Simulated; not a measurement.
# H4K2N2, r2SCAN: a self-consistent calculation at fixed positions

Program: an electronic-structure code (development build), plane waves with its own PAW datasets. The cell is strained, with displaced atoms. It was generated, and needn't be a real material.

## Input

Lengths are in Å, energies in eV and positions fractional. Keys for the starting density, mixing and convergence are left out.

```yaml
crystal:
  lattice:
    - [4.6788, -0.002345, -0.00103]
    - [-0.001996, 3.982293, -0.000244]
    - [-0.642986, -6.6e-05, 6.313716]
  atoms:
    - { symbol: H, position: [0.29491, 0.054359, 0.873465] }
    - { symbol: H, position: [0.702604, 0.550563, 0.122182] }
    - { symbol: H, position: [0.717438, 0.974121, 0.121958] }
    - { symbol: H, position: [0.284697, 0.466917, 0.884048] }
    - { symbol: K, position: [0.226556, 0.261695, 0.296505] }
    - { symbol: K, position: [0.778356, 0.750488, 0.701829] }
    - { symbol: "N", position: [0.29783, 0.248106, 0.776517] }
    - { symbol: "N", position: [0.712162, 0.748478, 0.217094] }
kpoints:
  mp_grid: { grid: [4, 5, 3], shift: [0.5, 0.0, 0.0] }
magnetization:
  spin_polarized: false
scf:
  occupations: { method: fermi_dirac, width: 0.1194 }
  lower_state_search: "off"
hamiltonian:
  pseudopotentials: { kind: paw }
  xc: r2scan
basis:
  ecutwfc: 500
```

## Result

- Free energy: -3921.2508 eV per cell, -490.1564 eV per atom (its zero depends on the PAW datasets)
- Energy extrapolated to zero smearing: -3921.2508 eV per cell
- Valence electrons: 32
- k-points at the start of the run: 30
- Spin: not polarised

Electrons near each atom are the smooth valence density's integral over a sphere (radii in Å: H 0.66, K 1.40, N 1.02). The spheres may overlap, only waves up to 11 Å⁻¹ are summed, and the values aren't ionic charges.

| Atom | Electrons |
|---|---|
| H 1 | 1.04 |
| H 2 | 1.03 |
| H 3 | 0.87 |
| H 4 | 0.83 |
| K 5 | 7.82 |
| K 6 | 7.82 |
| N 7 | 5.13 |
| N 8 | 5.15 |

Long-wave Fourier components of the smooth valence density, as the integral over the cell of the density times exp(-iG·r), in electrons:

| h k l | d, Å | Re | Im |
|---|---|---|---|
| 0 0 1 | 6.314 | -0.23 | 0.01 |
| 1 0 0 | 4.655 | -0.96 | 0.04 |
| 0 1 0 | 3.982 | -0.43 | -0.01 |
| 1 0 -1 | 3.943 | 0.31 | 0.20 |
| 1 0 1 | 3.577 | -3.09 | 0.03 |
| 0 1 -1 | 3.368 | 2.35 | -0.41 |
| 0 1 1 | 3.368 | -2.18 | 0.55 |
| 0 0 2 | 3.157 | -15.7 | -0.36 |
| 1 -1 0 | 3.027 | 17.6 | -0.01 |
| 1 1 0 | 3.024 | -17.7 | 0.76 |
| 1 -1 -1 | 2.803 | -4.85 | 0.04 |
| 1 1 -1 | 2.801 | 4.21 | -0.13 |
| 1 0 -2 | 2.745 | -9.01 | 0.21 |
| 1 -1 1 | 2.662 | 2.33 | -0.06 |

This state isn't known to be the ground state.
